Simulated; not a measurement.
# Ti, r2SCAN: a self-consistent calculation at fixed positions

Program: an electronic-structure code (development build), plane waves with its own PAW datasets. The system is an isolated atom, molecule or cluster in a periodic box.

## Input

Lengths are in Å, energies in eV and positions fractional. Keys for the starting density, mixing and convergence are left out.

```yaml
crystal:
  lattice:
    - [9.500143, 0.0, 0.0]
    - [0.0, 9.674736, 0.0]
    - [0.0, 0.0, 9.484526]
  atoms:
    - { symbol: Ti, position: [0.5, 0.5, 0.5], spin: 2.0 }
kpoints:
  mp_grid: { grid: [1, 1, 1], shift: [0.0, 0.0, 0.0] }
magnetization:
  spin_polarized: true
scf:
  occupations: { method: fermi_dirac, width: 0.0187 }
hamiltonian:
  pseudopotentials: { kind: paw }
  xc: r2scan
basis:
  ecutwfc: 500
```

## Result

- Free energy: -2499.7221 eV per cell, -2499.7221 eV per atom (its zero depends on the PAW datasets)
- Energy extrapolated to zero smearing: -2499.7221 eV per cell
- Valence electrons: 12
- k-points at the start of the run: 1 (the crystal's symmetry wasn't imposed)
- Spin: collinear
- Total spin moment of the cell: about 4.0 μB

Electrons near each atom are the smooth valence density's integral over a sphere (radii in Å: Ti 1.40). The spheres may overlap, only waves up to 11 Å⁻¹ are summed, and the values aren't ionic charges. The spin moments are the program's own, from other spheres that don't overlap.

| Atom | Electrons | Spin moment, μB |
|---|---|---|
| Ti 1 | 10.62 | 3.98 |

Long-wave Fourier components of the smooth valence density, as its integral over the cell times exp(-iG·r), in electrons:

| h k l | d, Å | Re | Im |
|---|---|---|---|
| 0 1 0 | 9.675 | -11.3 | 0.00 |
| 1 0 0 | 9.500 | -11.2 | 0.00 |
| 0 0 1 | 9.485 | -11.2 | 0.00 |
| 1 1 0 | 6.779 | 10.6 | 0.00 |
| 1 -1 0 | 6.779 | 10.6 | 0.00 |
| 0 1 1 | 6.773 | 10.6 | 0.00 |
| 0 1 -1 | 6.773 | 10.6 | 0.00 |
| 1 0 1 | 6.712 | 10.6 | 0.00 |
| 1 0 -1 | 6.712 | 10.6 | 0.00 |
| 1 1 1 | 5.515 | -10.0 | 0.00 |
| 1 1 -1 | 5.515 | -10.1 | 0.00 |
| 1 -1 1 | 5.515 | -10.0 | 0.00 |
| 1 -1 -1 | 5.515 | -10.0 | 0.00 |
| 0 2 0 | 4.837 | 9.64 | 0.00 |

This state isn't known to be the ground state.
